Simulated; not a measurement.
# Cl6Ru2Rh, PBEsol with spin-orbit coupling: a self-consistent calculation at fixed positions

Program: an electronic-structure code (development build), plane waves with its own PAW datasets. The cell is a crystal's, with a point defect. It was generated, and needn't be a real material.

## Input

Lengths are in Å, energies in eV and positions fractional. Keys for the starting density, mixing and convergence are left out.

```yaml
crystal:
  lattice:
    - [6.40104, 0.031524, 0.041921]
    - [-3.17322, 5.506848, 0.022034]
    - [0.03869, 0.04582, 5.899514]
  atoms:
    - { symbol: Cl, position: [0.338354, 0.001019, 0.271045] }
    - { symbol: Cl, position: [0.334268, 0.326905, 0.749294] }
    - { symbol: Cl, position: [0.003789, 0.295521, 0.246019] }
    - { symbol: Cl, position: [0.71073, 0.0138, 0.735376] }
    - { symbol: Cl, position: [0.708433, 0.703882, 0.251466] }
    - { symbol: Cl, position: [0.00511, 0.696803, 0.753929] }
    - { symbol: Ru, position: [0.979216, 0.011136, 0.972659] }
    - { symbol: Ru, position: [0.013191, 0.011467, 0.499288] }
    - { symbol: Rh, position: [0.61856, 0.305065, 0.983299] }
kpoints:
  mp_grid: { grid: [3, 3, 3], shift: [0.0, 0.0, 0.5] }
magnetization:
  noncollinear: true
  spin_orbit: true
scf:
  occupations: { method: fermi_dirac }
hamiltonian:
  pseudopotentials: { kind: paw_fr }
  xc: pbesol
basis:
  ecutwfc: 420
```

## Result

- Free energy: -24342.6928 eV per cell, -2704.7436 eV per atom (its zero depends on the PAW datasets)
- Energy extrapolated to zero smearing: -24342.5719 eV per cell
- Valence electrons: 91
- k-points at the start of the run: 14
- Spin: spinor wavefunctions, with every site's spin moment under 0.01 μB

Electrons near each atom are the smooth valence density's integral over a sphere (radii in Å: Cl 1.28, Ru 1.40, Rh 1.40). The spheres may overlap, only waves up to 11 Å⁻¹ are summed, and the values aren't ionic charges.

| Atom | Electrons |
|---|---|
| Cl 1 | 6.15 |
| Cl 2 | 6.21 |
| Cl 3 | 6.23 |
| Cl 4 | 6.31 |
| Cl 5 | 6.17 |
| Cl 6 | 6.17 |
| Ru 7 | 15.09 |
| Ru 8 | 15.06 |
| Rh 9 | 15.88 |

Long-wave Fourier components of the smooth valence density, as its integral over the cell times exp(-iG·r), in electrons:

| h k l | d, Å | Re | Im |
|---|---|---|---|
| 0 0 1 | 5.899 | 13.5 | 3.82 |
| 1 0 0 | 5.561 | 18.7 | 11.4 |
| 0 1 0 | 5.522 | 25.6 | -15.7 |
| 1 -1 0 | 5.514 | 24.0 | -10.6 |
| 1 0 1 | 4.085 | -10.1 | 12.5 |
| 0 1 1 | 4.063 | -4.13 | -11.6 |
| 1 -1 1 | 4.035 | -3.60 | -7.37 |
| 1 -1 -1 | 4.021 | -6.51 | -11.0 |
| 1 0 -1 | 4.008 | -7.91 | 10.0 |
| 0 1 -1 | 4.000 | -7.11 | -12.4 |
| 1 1 0 | 3.205 | 20.0 | 6.03 |
| 2 -1 0 | 3.200 | 19.8 | 9.09 |
| 1 -2 0 | 3.178 | 18.7 | 3.26 |
| 0 0 2 | 2.949 | 8.67 | 5.86 |

A later search on this cell and these settings reached a state 2.6 meV per atom lower, so the state above isn't the ground state.
